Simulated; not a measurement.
# Cs2Br2Cu, a composed functional: a self-consistent calculation at fixed positions

Program: an electronic-structure code (development build), plane waves with its own PAW datasets. The cell is a crystal's, with a point defect. It was generated, and needn't be a real material.

## Input

Lengths are in Å, energies in eV and positions fractional. Keys for the starting density, mixing and convergence are left out.

```yaml
crystal:
  lattice:
    - [4.386021, 0.018935, -4.346139]
    - [0.002415, 4.439958, -0.016521]
    - [4.417001, -0.014106, 4.377119]
  atoms:
    - { symbol: Cs, position: [0.977302, 0.995428, 0.980048] }
    - { symbol: Cs, position: [0.495764, 0.007987, 0.474212] }
    - { symbol: Br, position: [0.025003, 0.540834, 0.475761] }
    - { symbol: Br, position: [0.477692, 0.462168, 0.982921] }
    - { symbol: Cu, position: [0.453504, 0.897451, 0.008762] }
kpoints:
  mp_grid: { grid: [3, 4, 3], shift: [0.0, 0.0, 0.0] }
magnetization:
  spin_polarized: false
scf:
  occupations: { method: fermi_dirac }
  lower_state_search: "off"
hamiltonian:
  pseudopotentials: { kind: paw }
  xc: { exchange: r2scan, correlation: pbesol }
basis:
  ecutwfc: 500
```

## Result

- Free energy: -23629.5495 eV per cell, -4725.9099 eV per atom (its zero depends on the PAW datasets)
- Energy extrapolated to zero smearing: -23629.5097 eV per cell
- Valence electrons: 51
- k-points at the start of the run: 19
- Spin: not polarised

Electrons near each atom are the smooth valence density's integral over a sphere (radii in Å: Cs 1.40, Br 1.40, Cu 1.40). The spheres may overlap, only waves up to 11 Å⁻¹ are summed, and the values aren't ionic charges.

| Atom | Electrons |
|---|---|
| Cs 1 | 6.71 |
| Cs 2 | 6.71 |
| Br 3 | 6.12 |
| Br 4 | 6.68 |
| Cu 5 | 19.09 |

Long-wave Fourier components of the smooth valence density, as its integral over the cell times exp(-iG·r), in electrons:

| h k l | d, Å | Re | Im |
|---|---|---|---|
| 0 0 1 | 6.218 | 17.7 | -1.49 |
| 1 0 0 | 6.174 | -16.9 | -6.08 |
| 0 1 0 | 4.440 | 14.5 | 10.0 |
| 1 0 1 | 4.401 | -15.6 | -2.71 |
| 1 0 -1 | 4.362 | -14.7 | -4.92 |
| 0 1 -1 | 3.621 | 12.0 | 8.53 |
| 1 1 0 | 3.615 | -9.46 | -8.88 |
| 0 1 1 | 3.606 | 13.4 | 7.21 |
| 1 -1 0 | 3.594 | -14.9 | 4.81 |
| 1 1 1 | 3.127 | 2.59 | -9.48 |
| 1 -1 1 | 3.124 | -1.28 | 8.24 |
| 1 1 -1 | 3.123 | 3.87 | -13.8 |
| 0 0 2 | 3.109 | 26.8 | 1.74 |
| 1 -1 -1 | 3.100 | -1.76 | 3.27 |

This state isn't known to be the ground state.
